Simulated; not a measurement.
# Mn4Ge2O8, r2SCAN: a self-consistent calculation at fixed positions

Program: an electronic-structure code (development build), plane waves with its own PAW datasets. The cell matches entry 9000262 of the Crystallography Open Database, at 0.976 times its volume per atom.

## Input

Lengths are in Å, energies in eV and positions fractional. Keys for the starting density, mixing and convergence are left out.

```yaml
crystal:
  lattice:
    - [5.219301, 0.0, 0.0]
    - [0.0, 9.198745, 0.0]
    - [0.0, 0.0, 2.93003]
  atoms:
    - { symbol: Mn, position: [0.0622, 0.3222, 0.5] }
    - { symbol: Mn, position: [0.9378, 0.6778, 0.5] }
    - { symbol: Mn, position: [0.5622, 0.1778, 0.5] }
    - { symbol: Mn, position: [0.4378, 0.8222, 0.5] }
    - { symbol: Ge, position: [0.0, 0.0, 0.0] }
    - { symbol: Ge, position: [0.5, 0.5, 0.0] }
    - { symbol: O, position: [0.2295, 0.0433, 0.5] }
    - { symbol: O, position: [0.7705, 0.9567, 0.5] }
    - { symbol: O, position: [0.7295, 0.4567, 0.5] }
    - { symbol: O, position: [0.2705, 0.5433, 0.5] }
    - { symbol: O, position: [0.3722, 0.3141, 0.0] }
    - { symbol: O, position: [0.6278, 0.6859, 0.0] }
    - { symbol: O, position: [0.8722, 0.1859, 0.0] }
    - { symbol: O, position: [0.1278, 0.8141, 0.0] }
kpoints:
  mp_grid: { grid: [4, 2, 6], shift: [0.0, 0.0, 0.0] }
magnetization:
  spin_polarized: false
scf:
  occupations: { method: fermi_dirac, width: 0.0922 }
  lower_state_search: "off"
hamiltonian:
  pseudopotentials: { kind: paw }
  xc: r2scan
basis:
  ecutwfc: 500
```

## Result

- Free energy: -28761.6710 eV per cell, -2054.4051 eV per atom (its zero depends on the PAW datasets)
- Energy extrapolated to zero smearing: -28761.4796 eV per cell
- Valence electrons: 136
- k-points at the start of the run: 24
- Spin: not polarised

Electrons near each atom are the smooth valence density's integral over a sphere (radii in Å: Mn 1.40, Ge 1.40, O 0.95). The spheres may overlap, only waves up to 11 Å⁻¹ are summed, and the values aren't ionic charges.

| Atom | Electrons |
|---|---|
| Mn 1 | 14.34 |
| Mn 2 | 14.34 |
| Mn 3 | 14.34 |
| Mn 4 | 14.34 |
| Ge 5 | 14.49 |
| Ge 6 | 14.49 |
| O 7 | 5.76 |
| O 8 | 5.76 |
| O 9 | 5.76 |
| O 10 | 5.76 |
| O 11 | 5.76 |
| O 12 | 5.76 |
| O 13 | 5.76 |
| O 14 | 5.76 |

Long-wave Fourier components of the smooth valence density, as the integral over the cell of the density times exp(-iG·r), in electrons:

| h k l | d, Å | Re | Im |
|---|---|---|---|
| 0 2 0 | 4.599 | -4.43 | 0.00 |
| 1 1 0 | 4.540 | 10.9 | 0.00 |
| 1 -1 0 | 4.540 | 10.9 | 0.00 |
| 1 2 0 | 3.451 | 13.4 | 0.00 |
| 1 -2 0 | 3.451 | -13.4 | 0.00 |
| 0 0 1 | 2.930 | -22.1 | 0.00 |
| 1 3 0 | 2.644 | 43.1 | 0.00 |
| 1 -3 0 | 2.644 | 43.1 | 0.00 |
| 2 0 0 | 2.610 | 28.5 | 0.00 |
| 2 1 0 | 2.511 | -10.2 | 0.00 |
| 2 -1 0 | 2.511 | 10.2 | 0.00 |
| 0 2 1 | 2.471 | 15.4 | 0.00 |
| 0 2 -1 | 2.471 | 15.4 | 0.00 |
| 1 1 1 | 2.462 | 33.9 | 0.00 |

This state isn't known to be the ground state. Spin polarisation was switched off, and a magnetic state may lie much lower.
